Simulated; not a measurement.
# Bi4ScSe7, PBE: a self-consistent calculation at fixed positions

Program: an electronic-structure code (development build), plane waves with its own PAW datasets. The cell is a known structure type with other elements put in, then strained and with its atoms displaced. It was generated, and needn't be a real material.

## Input

Lengths are in Å, energies in eV and positions fractional. Keys for the starting density, mixing and convergence are left out.

```yaml
crystal:
  lattice:
    - [-0.022478, 4.206985, 0.008379]
    - [6.842045, -2.140057, -0.010091]
    - [3.19759, -0.041206, -12.019009]
  atoms:
    - { symbol: Bi, position: [0.140053, 0.252089, 0.077951] }
    - { symbol: Bi, position: [0.855661, 0.756791, 0.930185] }
    - { symbol: Bi, position: [0.354832, 0.664094, 0.344869] }
    - { symbol: Bi, position: [0.684401, 0.345849, 0.670946] }
    - { symbol: Sc, position: [0.99426, 0.982268, 0.488396] }
    - { symbol: Se, position: [0.963509, 0.915901, 0.301868] }
    - { symbol: Se, position: [0.067751, 0.04396, 0.703241] }
    - { symbol: Se, position: [0.258782, 0.522803, 0.856935] }
    - { symbol: Se, position: [0.753854, 0.50203, 0.135295] }
    - { symbol: Se, position: [0.397356, 0.696169, 0.552742] }
    - { symbol: Se, position: [0.654222, 0.296512, 0.458222] }
    - { symbol: Se, position: [0.431473, 0.97537, 0.011302] }
kpoints:
  mp_grid: { grid: [5, 3, 2], shift: [0.0, 0.0, 0.5] }
magnetization:
  spin_polarized: false
scf:
  occupations: { method: fermi_dirac }
  lower_state_search: "off"
hamiltonian:
  pseudopotentials: { kind: paw }
  xc: pbe
basis:
  ecutwfc: 420
```

## Result

- Free energy: -90011.5150 eV per cell, -7500.9596 eV per atom (its zero depends on the PAW datasets)
- Energy extrapolated to zero smearing: -90011.4367 eV per cell
- Valence electrons: 183
- k-points at the start of the run: 15
- Spin: not polarised

Electrons near each atom are the smooth valence density's integral over a sphere (radii in Å: Bi 1.40, Sc 1.40, Se 1.40). The spheres may overlap, only waves up to 11 Å⁻¹ are summed, and the values aren't ionic charges.

| Atom | Electrons |
|---|---|
| Bi 1 | 12.63 |
| Bi 2 | 12.71 |
| Bi 3 | 12.76 |
| Bi 4 | 12.63 |
| Sc 5 | 9.47 |
| Se 6 | 15.18 |
| Se 7 | 14.98 |
| Se 8 | 14.92 |
| Se 9 | 14.96 |
| Se 10 | 15.05 |
| Se 11 | 14.98 |
| Se 12 | 14.95 |

Long-wave Fourier components of the smooth valence density, as its integral over the cell times exp(-iG·r), in electrons:

| h k l | d, Å | Re | Im |
|---|---|---|---|
| 0 0 1 | 12.016 | -3.45 | -0.09 |
| 0 1 0 | 6.599 | -0.98 | 9.14 |
| 0 1 1 | 6.540 | 2.71 | -0.51 |
| 0 0 2 | 6.008 | 22.1 | -1.43 |
| 0 1 -1 | 5.242 | -13.0 | 2.58 |
| 0 1 2 | 5.153 | -23.6 | 2.29 |
| 1 -1 0 | 4.019 | 13.9 | -6.05 |
| 0 0 3 | 4.005 | 10.6 | -8.57 |
| 1 0 0 | 3.997 | 4.68 | -3.09 |
| 0 1 -2 | 3.963 | 28.8 | 0.52 |
| 1 -1 -1 | 3.909 | 8.99 | -3.40 |
| 0 1 3 | 3.899 | -3.07 | 2.51 |
| 1 0 1 | 3.880 | 16.7 | -8.30 |
| 1 -1 1 | 3.720 | -5.90 | -4.96 |

This state isn't known to be the ground state.
